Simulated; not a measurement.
# Rb6I2O2, PBE: a self-consistent calculation at fixed positions

Program: an electronic-structure code (development build), plane waves with its own PAW datasets. The cell is a known structure type with other elements put in, then strained and with its atoms displaced. It was generated, and needn't be a real material.

## Input

Lengths are in Å, energies in eV and positions fractional. Keys for the starting density, mixing and convergence are left out.

```yaml
crystal:
  lattice:
    - [3.881046, 6.532202, -0.066145]
    - [-3.744574, 6.453409, -0.071168]
    - [0.00447, -0.07055, 6.854902]
  atoms:
    - { symbol: Rb, position: [0.138121, 0.164455, 0.262589] }
    - { symbol: Rb, position: [0.830338, 0.328496, 0.753323] }
    - { symbol: Rb, position: [0.680223, 0.147107, 0.249647] }
    - { symbol: Rb, position: [0.835576, 0.833757, 0.760999] }
    - { symbol: Rb, position: [0.139304, 0.684922, 0.245659] }
    - { symbol: Rb, position: [0.325483, 0.818917, 0.73512] }
    - { symbol: I, position: [0.675162, 0.648487, 0.247486] }
    - { symbol: I, position: [0.338398, 0.318398, 0.755101] }
    - { symbol: O, position: [0.995181, 0.030774, 0.997714] }
    - { symbol: O, position: [0.016207, 0.006714, 0.494627] }
kpoints:
  mp_grid: { grid: [3, 3, 3], shift: [0.5, 0.0, 0.5] }
magnetization:
  spin_polarized: false
scf:
  occupations: { method: cold, width: 0.1286 }
  lower_state_search: "off"
hamiltonian:
  pseudopotentials: { kind: paw }
  xc: pbe
basis:
  ecutwfc: 420
```

## Result

- Free energy: -35771.2105 eV per cell, -3577.1210 eV per atom (its zero depends on the PAW datasets)
- Energy extrapolated to zero smearing: -35771.2105 eV per cell
- Valence electrons: 100
- k-points at the start of the run: 14
- Spin: not polarised

Electrons near each atom are the smooth valence density's integral over a sphere (radii in Å: Rb 1.40, I 1.40, O 0.95). The spheres may overlap, only waves up to 11 Å⁻¹ are summed, and the values aren't ionic charges.

| Atom | Electrons |
|---|---|
| Rb 1 | 7.57 |
| Rb 2 | 7.51 |
| Rb 3 | 7.49 |
| Rb 4 | 7.48 |
| Rb 5 | 7.49 |
| Rb 6 | 7.49 |
| I 7 | 15.13 |
| I 8 | 15.13 |
| O 9 | 5.54 |
| O 10 | 5.55 |

Long-wave Fourier components of the smooth valence density, as its integral over the cell times exp(-iG·r), in electrons:

| h k l | d, Å | Re | Im |
|---|---|---|---|
| 0 0 1 | 6.854 | 0.35 | -0.17 |
| 1 0 0 | 6.635 | 7.65 | 1.77 |
| 0 1 0 | 6.515 | 5.31 | -1.99 |
| 1 1 0 | 6.491 | 6.20 | -2.29 |
| 1 0 -1 | 4.789 | -14.4 | 5.05 |
| 1 1 -1 | 4.763 | 13.0 | 2.40 |
| 0 1 -1 | 4.750 | -13.9 | -1.38 |
| 1 0 1 | 4.745 | 14.4 | -1.34 |
| 0 1 1 | 4.694 | 12.2 | -0.21 |
| 1 1 1 | 4.664 | -14.1 | 0.45 |
| 1 -1 0 | 3.812 | 24.1 | -2.00 |
| 2 1 0 | 3.797 | 24.3 | -2.45 |
| 1 2 0 | 3.730 | 23.2 | 2.17 |
| 0 0 2 | 3.427 | -41.4 | 1.28 |

This state isn't known to be the ground state.
